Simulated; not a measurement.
# Ca2In4P4, a composed functional: a self-consistent calculation at fixed positions

Program: an electronic-structure code (development build), plane waves with its own PAW datasets. The cell is disordered. It was generated, and needn't be a real material.

## Input

Lengths are in Å, energies in eV and positions fractional. Keys for the starting density, mixing and convergence are left out.

```yaml
crystal:
  lattice:
    - [6.892245, -0.186478, -0.965662]
    - [0.26497, 6.164624, 0.224781]
    - [1.204981, 0.462544, 6.424425]
  atoms:
    - { symbol: Ca, position: [0.379436, 0.573328, 0.77282] }
    - { symbol: Ca, position: [0.953139, 0.202802, 0.768332] }
    - { symbol: In, position: [0.362501, 0.1429, 0.507133] }
    - { symbol: In, position: [0.83026, 0.679655, 0.924735] }
    - { symbol: In, position: [0.513617, 0.040288, 0.953084] }
    - { symbol: In, position: [0.737014, 0.385189, 0.338306] }
    - { symbol: P, position: [0.199936, 0.779532, 0.150313] }
    - { symbol: P, position: [0.873899, 0.989721, 0.209998] }
    - { symbol: P, position: [0.049894, 0.805617, 0.527545] }
    - { symbol: P, position: [0.554177, 0.790491, 0.350176] }
kpoints:
  mp_grid: { grid: [3, 3, 3], shift: [0.5, 0.0, 0.0] }
magnetization:
  spin_polarized: false
scf:
  occupations: { method: fermi_dirac }
  lower_state_search: "off"
hamiltonian:
  pseudopotentials: { kind: paw }
  xc: { exchange: { b88: 0.76, slater: 0.24 }, correlation: vwn5 }
basis:
  ecutwfc: 420
```

## Result

- Free energy: -29190.8041 eV per cell, -2919.0804 eV per atom (its zero depends on the PAW datasets)
- Energy extrapolated to zero smearing: -29190.7195 eV per cell
- Valence electrons: 92
- k-points at the start of the run: 14
- Spin: not polarised

Electrons near each atom are the smooth valence density's integral over a sphere (radii in Å: Ca 1.40, In 1.40, P 1.39). The spheres may overlap, only waves up to 11 Å⁻¹ are summed, and the values aren't ionic charges.

| Atom | Electrons |
|---|---|
| Ca 1 | 8.37 |
| Ca 2 | 8.39 |
| In 3 | 11.42 |
| In 4 | 11.46 |
| In 5 | 11.45 |
| In 6 | 11.40 |
| P 7 | 4.17 |
| P 8 | 4.28 |
| P 9 | 4.23 |
| P 10 | 4.26 |

Long-wave Fourier components of the smooth valence density, as the integral over the cell of the density times exp(-iG·r), in electrons:

| h k l | d, Å | Re | Im |
|---|---|---|---|
| 1 0 0 | 6.955 | -8.11 | 9.48 |
| 0 0 1 | 6.504 | 2.78 | 6.31 |
| 0 1 0 | 6.134 | 6.61 | -1.30 |
| 1 0 1 | 4.856 | 10.0 | 11.3 |
| 0 1 1 | 4.739 | 2.03 | 12.9 |
| 1 0 -1 | 4.651 | -6.62 | 8.31 |
| 1 1 0 | 4.614 | -5.59 | -3.83 |
| 1 -1 0 | 4.588 | -5.62 | -12.9 |
| 0 1 -1 | 4.229 | 2.39 | 13.8 |
| 1 1 1 | 3.984 | -11.2 | 0.94 |
| 1 -1 -1 | 3.853 | 7.70 | 0.47 |
| 1 -1 1 | 3.653 | -14.5 | 13.2 |
| 1 1 -1 | 3.575 | -4.88 | 10.3 |
| 2 0 0 | 3.478 | 1.38 | 20.5 |

This state isn't known to be the ground state.
